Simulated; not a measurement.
# CoSc3C4, PBE: a self-consistent calculation at fixed positions

Program: an electronic-structure code (development build), plane waves with its own PAW datasets. The cell matches entry 4109719 of the Crystallography Open Database, at 1.014 times its volume per atom.

## Input

Lengths are in Å, energies in eV and positions fractional. Keys for the starting density, mixing and convergence are left out.

```yaml
crystal:
  lattice:
    - [0.0, 4.388627, 0.0]
    - [3.408979, 0.0, 0.0]
    - [1.704489, 2.194313, -6.019884]
  atoms:
    - { symbol: Co, position: [0.0, 0.5, 0.0] }
    - { symbol: Sc, position: [0.5, 0.0, 0.0] }
    - { symbol: Sc, position: [0.81196, 0.81196, 0.37608] }
    - { symbol: Sc, position: [0.18804, 0.18804, 0.62392] }
    - { symbol: C, position: [0.4584, 0.6248, 0.7504] }
    - { symbol: C, position: [0.7912, 0.6248, 0.7504] }
    - { symbol: C, position: [0.5416, 0.3752, 0.2496] }
    - { symbol: C, position: [0.2088, 0.3752, 0.2496] }
kpoints:
  mp_grid: { grid: [5, 6, 3], shift: [0.5, 0.5, 0.5] }
magnetization:
  spin_polarized: false
scf:
  occupations: { method: fermi_dirac }
  lower_state_search: "off"
hamiltonian:
  pseudopotentials: { kind: paw }
  xc: pbe
basis:
  ecutwfc: 420
```

## Result

- Free energy: -12541.0559 eV per cell, -1567.6320 eV per atom (its zero depends on the PAW datasets)
- Energy extrapolated to zero smearing: -12541.0018 eV per cell
- Valence electrons: 66
- k-points at the start of the run: 45
- Spin: not polarised

Electrons near each atom are the smooth valence density's integral over a sphere (radii in Å: Co 1.39, Sc 1.40, C 1.06). The spheres may overlap, only waves up to 11 Å⁻¹ are summed, and the values aren't ionic charges.

| Atom | Electrons |
|---|---|
| Co 1 | 17.17 |
| Sc 2 | 9.96 |
| Sc 3 | 9.85 |
| Sc 4 | 9.85 |
| C 5 | 4.09 |
| C 6 | 4.09 |
| C 7 | 4.09 |
| C 8 | 4.09 |

Long-wave Fourier components of the smooth valence density, as its integral over the cell times exp(-iG·r), in electrons:

| h k l | d, Å | Re | Im |
|---|---|---|---|
| 0 0 1 | 6.020 | 11.8 | 0.00 |
| 1 0 0 | 4.123 | 8.25 | 0.00 |
| 1 0 1 | 4.123 | 8.25 | 0.00 |
| 0 1 0 | 3.280 | -8.41 | 0.00 |
| 0 1 1 | 3.280 | -8.41 | 0.00 |
| 0 0 2 | 3.010 | 9.75 | 0.00 |
| 1 0 2 | 2.962 | -2.11 | 0.00 |
| 1 0 -1 | 2.962 | -2.11 | 0.00 |
| 1 1 1 | 2.692 | -1.88 | 0.00 |
| 1 -1 0 | 2.692 | -1.88 | 0.00 |
| 0 1 2 | 2.598 | -10.5 | 0.00 |
| 0 1 -1 | 2.598 | -10.5 | 0.00 |
| 1 1 0 | 2.458 | -23.9 | 0.00 |
| 1 1 2 | 2.458 | -23.9 | 0.00 |

This state isn't known to be the ground state.
